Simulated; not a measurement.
# F8Ag2Br2, r2SCAN: a self-consistent calculation at fixed positions

Program: an electronic-structure code (development build), plane waves with its own PAW datasets. The cell is a known structure type with other elements put in, at an estimated volume. It was generated, and needn't be a real material.

## Input

Lengths are in Å, energies in eV and positions fractional. Keys for the starting density, mixing and convergence are left out.

```yaml
crystal:
  lattice:
    - [0.0, 5.305181, 0.0]
    - [5.305181, 0.0, 0.0]
    - [2.65259, 2.65259, -5.935904]
  atoms:
    - { symbol: F, position: [0.18, 0.25, 0.9] }
    - { symbol: F, position: [0.75, 0.92, 0.4] }
    - { symbol: F, position: [0.42, 0.85, 0.9] }
    - { symbol: F, position: [0.35, 0.68, 0.4] }
    - { symbol: F, position: [0.82, 0.75, 0.1] }
    - { symbol: F, position: [0.25, 0.08, 0.6] }
    - { symbol: F, position: [0.58, 0.15, 0.1] }
    - { symbol: F, position: [0.65, 0.32, 0.6] }
    - { symbol: Ag, position: [0.125, 0.375, 0.25] }
    - { symbol: Ag, position: [0.875, 0.625, 0.75] }
    - { symbol: Br, position: [0.375, 0.125, 0.75] }
    - { symbol: Br, position: [0.625, 0.875, 0.25] }
kpoints:
  mp_grid: { grid: [4, 4, 3], shift: [0.0, 0.0, 0.0] }
magnetization:
  spin_polarized: false
scf:
  occupations: { method: tetrahedron }
  lower_state_search: "off"
hamiltonian:
  pseudopotentials: { kind: paw }
  xc: r2scan
basis:
  ecutwfc: 500
```

## Result

- Free energy: -27224.0439 eV per cell, -2268.6703 eV per atom (its zero depends on the PAW datasets)
- Valence electrons: 108
- k-points at the start of the run: 26
- Spin: not polarised

Electrons near each atom are the smooth valence density's integral over a sphere (radii in Å: F 0.96, Ag 1.40, Br 1.40). The spheres may overlap, only waves up to 11 Å⁻¹ are summed, and the values aren't ionic charges.

| Atom | Electrons |
|---|---|
| F 1 | 6.98 |
| F 2 | 6.98 |
| F 3 | 6.98 |
| F 4 | 6.98 |
| F 5 | 6.98 |
| F 6 | 6.98 |
| F 7 | 6.98 |
| F 8 | 6.98 |
| Ag 9 | 18.01 |
| Ag 10 | 18.01 |
| Br 11 | 12.60 |
| Br 12 | 12.60 |

Long-wave Fourier components of the smooth valence density, as its integral over the cell times exp(-iG·r), in electrons:

| h k l | d, Å | Re | Im |
|---|---|---|---|
| 0 1 0 | 4.844 | -3.54 | 0.00 |
| 1 0 0 | 4.844 | 3.54 | 0.00 |
| 0 1 1 | 4.844 | -3.54 | 0.00 |
| 1 0 1 | 4.844 | -3.53 | 0.00 |
| 0 1 2 | 3.172 | 5.73 | 0.00 |
| 0 1 -1 | 3.172 | 5.73 | 0.00 |
| 1 0 2 | 3.172 | -5.73 | 0.00 |
| 1 0 -1 | 3.172 | 5.74 | 0.00 |
| 1 1 0 | 3.171 | -37.8 | 0.00 |
| 1 1 2 | 3.171 | 37.8 | 0.00 |
| 1 -1 1 | 3.171 | 37.8 | 0.00 |
| 1 -1 -1 | 3.171 | -37.8 | 0.00 |
| 0 0 2 | 2.968 | -16.9 | 0.00 |
| 0 2 1 | 2.653 | 12.0 | 0.00 |

This state isn't known to be the ground state.
